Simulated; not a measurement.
# Be10Au2, PBE: a self-consistent calculation at fixed positions

Program: an electronic-structure code (development build), plane waves with its own PAW datasets. The cell is strained, with displaced atoms. It was generated, and needn't be a real material.

## Input

Lengths are in Å, energies in eV and positions fractional. Keys for the starting density, mixing and convergence are left out.

```yaml
crystal:
  lattice:
    - [-3.085121, 0.183034, 3.032912]
    - [3.049389, 0.008074, 2.99718]
    - [-0.17496, 6.439689, 0.191108]
  atoms:
    - { symbol: Be, position: [0.004978, 0.24739, 0.619215] }
    - { symbol: Be, position: [0.496817, 0.754971, 0.118075] }
    - { symbol: Be, position: [0.2361, 0.494463, 0.879393] }
    - { symbol: Be, position: [0.742885, 0.981297, 0.372264] }
    - { symbol: Be, position: [0.250535, 0.00665, 0.377634] }
    - { symbol: Be, position: [0.746108, 0.501746, 0.882799] }
    - { symbol: Be, position: [0.982705, 0.755949, 0.631917] }
    - { symbol: Be, position: [0.507715, 0.257387, 0.131266] }
    - { symbol: Au, position: [0.009996, 0.991917, 0.005486] }
    - { symbol: Au, position: [0.47952, 0.505469, 0.490294] }
    - { symbol: Be, position: [0.997055, 0.482085, 0.251021] }
    - { symbol: Be, position: [0.505801, 0.018415, 0.754197] }
kpoints:
  mp_grid: { grid: [4, 4, 3], shift: [0.5, 0.0, 0.5] }
magnetization:
  spin_polarized: false
scf:
  occupations: { method: fermi_dirac }
  lower_state_search: "off"
hamiltonian:
  pseudopotentials: { kind: paw }
  xc: pbe
basis:
  ecutwfc: 420
```

## Result

- Free energy: -27226.6878 eV per cell, -2268.8907 eV per atom (its zero depends on the PAW datasets)
- Energy extrapolated to zero smearing: -27226.6434 eV per cell
- Valence electrons: 58
- k-points at the start of the run: 24
- Spin: not polarised

Electrons near each atom are the smooth valence density's integral over a sphere (radii in Å: Be 1.31, Au 1.40). The spheres may overlap, only waves up to 11 Å⁻¹ are summed, and the values aren't ionic charges.

| Atom | Electrons |
|---|---|
| Be 1 | 2.29 |
| Be 2 | 2.34 |
| Be 3 | 2.25 |
| Be 4 | 2.28 |
| Be 5 | 2.37 |
| Be 6 | 2.32 |
| Be 7 | 2.26 |
| Be 8 | 2.34 |
| Au 9 | 18.09 |
| Au 10 | 18.08 |
| Be 11 | 1.81 |
| Be 12 | 1.76 |

Long-wave Fourier components of the smooth valence density, as its integral over the cell times exp(-iG·r), in electrons:

| h k l | d, Å | Re | Im |
|---|---|---|---|
| 0 0 1 | 6.423 | 0.14 | -1.69 |
| 1 0 0 | 4.315 | 0.09 | -2.64 |
| 0 1 0 | 4.275 | 0.03 | 1.06 |
| 1 0 1 | 3.727 | 24.4 | 2.35 |
| 0 1 1 | 3.567 | 24.0 | -0.22 |
| 0 1 -1 | 3.551 | 23.9 | 0.75 |
| 1 0 -1 | 3.452 | 23.7 | -0.42 |
| 0 0 2 | 3.212 | 23.4 | 0.70 |
| 1 -1 0 | 3.064 | 22.6 | 0.56 |
| 1 1 0 | 3.011 | 22.1 | 0.91 |
| 1 -1 1 | 2.826 | 0.08 | -4.05 |
| 1 1 1 | 2.792 | 0.08 | -2.21 |
| 1 -1 -1 | 2.708 | -0.20 | -1.98 |
| 1 0 2 | 2.684 | 0.28 | -4.04 |

This state isn't known to be the ground state.
